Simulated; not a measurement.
# S2Rb, LDA with spin-orbit coupling: a self-consistent calculation at fixed positions

Program: an electronic-structure code (development build), plane waves with its own PAW datasets. The cell is a crystal's, with a point defect. It was generated, and needn't be a real material.

## Input

Lengths are in Å, energies in eV and positions fractional. Keys for the starting density, mixing and convergence are left out.

```yaml
crystal:
  lattice:
    - [4.255938, -0.006008, 0.056546]
    - [-2.133172, 3.645781, 0.055648]
    - [-2.029098, 1.38967, 7.426778]
  atoms:
    - { symbol: S, position: [0.299615, 0.726486, 0.701953] }
    - { symbol: S, position: [0.839059, 0.288584, 0.301822] }
    - { symbol: Rb, position: [0.987829, 0.083101, 0.964101] }
kpoints:
  mp_grid: { grid: [5, 5, 3], shift: [0.0, 0.5, 0.0] }
magnetization:
  noncollinear: true
  spin_orbit: true
scf:
  occupations: { method: fermi_dirac }
hamiltonian:
  pseudopotentials: { kind: paw_fr }
  xc: lda
basis:
  ecutwfc: 420
```

## Result

- Free energy: -4907.2079 eV per cell, -1635.7360 eV per atom (its zero depends on the PAW datasets)
- Energy extrapolated to zero smearing: -4907.0419 eV per cell
- Valence electrons: 21
- k-points at the start of the run: 38
- Spin: spinor wavefunctions, with every site's spin moment under 0.01 μB

Electrons near each atom are the smooth valence density's integral over a sphere (radii in Å: S 1.32, Rb 1.40). The spheres may overlap, only waves up to 11 Å⁻¹ are summed, and the values aren't ionic charges.

| Atom | Electrons |
|---|---|
| S 1 | 4.87 |
| S 2 | 4.76 |
| Rb 3 | 7.49 |

Long-wave Fourier components of the smooth valence density, as its integral over the cell times exp(-iG·r), in electrons:

| h k l | d, Å | Re | Im |
|---|---|---|---|
| 0 0 1 | 7.419 | 4.10 | 1.77 |
| 0 0 2 | 3.710 | -0.91 | 2.37 |
| 1 0 0 | 3.646 | 5.87 | 0.03 |
| 1 -1 -1 | 3.630 | 7.11 | 1.01 |
| 0 1 0 | 3.566 | 3.06 | -2.40 |
| 0 1 1 | 3.508 | -0.82 | -1.14 |
| 1 -1 0 | 3.493 | -1.69 | 5.19 |
| 1 0 -1 | 3.436 | -0.73 | 1.79 |
| 1 0 1 | 3.130 | 8.63 | -0.82 |
| 1 -1 -2 | 3.069 | 8.04 | -0.82 |
| 0 1 -1 | 2.983 | 8.00 | -2.95 |
| 0 1 2 | 2.884 | 7.25 | -0.54 |
| 1 -1 1 | 2.836 | 3.50 | 2.41 |
| 1 0 -2 | 2.768 | 5.28 | -2.07 |

A later search on this cell and these settings reached a state 118 meV per atom lower, so the state above isn't the ground state.
